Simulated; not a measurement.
# Ge2Zn2P4, PBE0: a self-consistent calculation at fixed positions

Program: an electronic-structure code (development build), plane waves with its own PAW datasets. The cell matches entry 2310649 of the Crystallography Open Database, at 1.038 times its volume per atom.

## Input

Lengths are in Å, energies in eV and positions fractional. Keys for the starting density, mixing and convergence are left out.

```yaml
crystal:
  lattice:
    - [0.0, 5.52756, 0.0]
    - [5.52756, 0.0, 0.0]
    - [2.76378, 2.76378, -5.44657]
  atoms:
    - { symbol: Ge, position: [0.5, 0.5, 0.0] }
    - { symbol: Ge, position: [0.25, 0.75, 0.5] }
    - { symbol: Zn, position: [0.0, 0.0, 0.0] }
    - { symbol: Zn, position: [0.75, 0.25, 0.5] }
    - { symbol: P, position: [0.375, 0.389, 0.75] }
    - { symbol: P, position: [0.611, 0.125, 0.25] }
    - { symbol: P, position: [0.875, 0.861, 0.75] }
    - { symbol: P, position: [0.139, 0.625, 0.25] }
kpoints:
  mp_grid: { grid: [2, 2, 2], shift: [0, 0, 0] }
magnetization:
  spin_polarized: false
scf:
  occupations: { method: fermi_dirac }
hamiltonian:
  pseudopotentials: { kind: paw }
  xc: pbe0
total_charge: 2
basis:
  ecutwfc: 420
```

## Result

The hybrid ran on the mesh above. Its free energy and density were then corrected to a 4×4×4 mesh, by adding the change that a PBE run showed between the two meshes.

- Free energy: -18268.6118 eV per cell, -2283.5765 eV per atom (its zero depends on the PAW datasets)
- Valence electrons: 70
- k-points at the start of the run: 4
- Spin: not polarised

Electrons near each atom are the smooth valence density's integral over a sphere (radii in Å: Ge 1.40, Zn 1.40, P 1.39). The spheres may overlap, only waves up to 11 Å⁻¹ are summed, and the values aren't ionic charges.

| Atom | Electrons |
|---|---|
| Ge 1 | 13.05 |
| Ge 2 | 13.05 |
| Zn 3 | 11.23 |
| Zn 4 | 11.23 |
| P 5 | 4.38 |
| P 6 | 4.38 |
| P 7 | 4.38 |
| P 8 | 4.38 |

Long-wave Fourier components of the smooth valence density, as its integral over the cell times exp(-iG·r), in electrons:

| h k l | d, Å | Re | Im |
|---|---|---|---|
| 0 1 0 | 4.929 | -1.95 | 1.95 |
| 0 1 1 | 4.929 | -1.95 | -1.95 |
| 1 0 0 | 4.929 | -1.95 | -1.95 |
| 1 0 1 | 4.929 | -1.95 | 1.95 |
| 1 1 0 | 3.175 | 37.1 | 7.76 |
| 1 1 2 | 3.175 | 37.1 | -7.76 |
| 1 -1 1 | 3.175 | 37.1 | 7.76 |
| 1 -1 -1 | 3.175 | 37.1 | -7.76 |
| 0 1 2 | 3.035 | -0.96 | 0.96 |
| 0 1 -1 | 3.035 | -0.96 | -0.96 |
| 1 0 2 | 3.035 | -0.96 | -0.96 |
| 1 0 -1 | 3.035 | -0.96 | 0.96 |
| 0 2 1 | 2.764 | 28.9 | 0.00 |
| 2 0 1 | 2.764 | 28.9 | 0.00 |

This state isn't known to be the ground state.
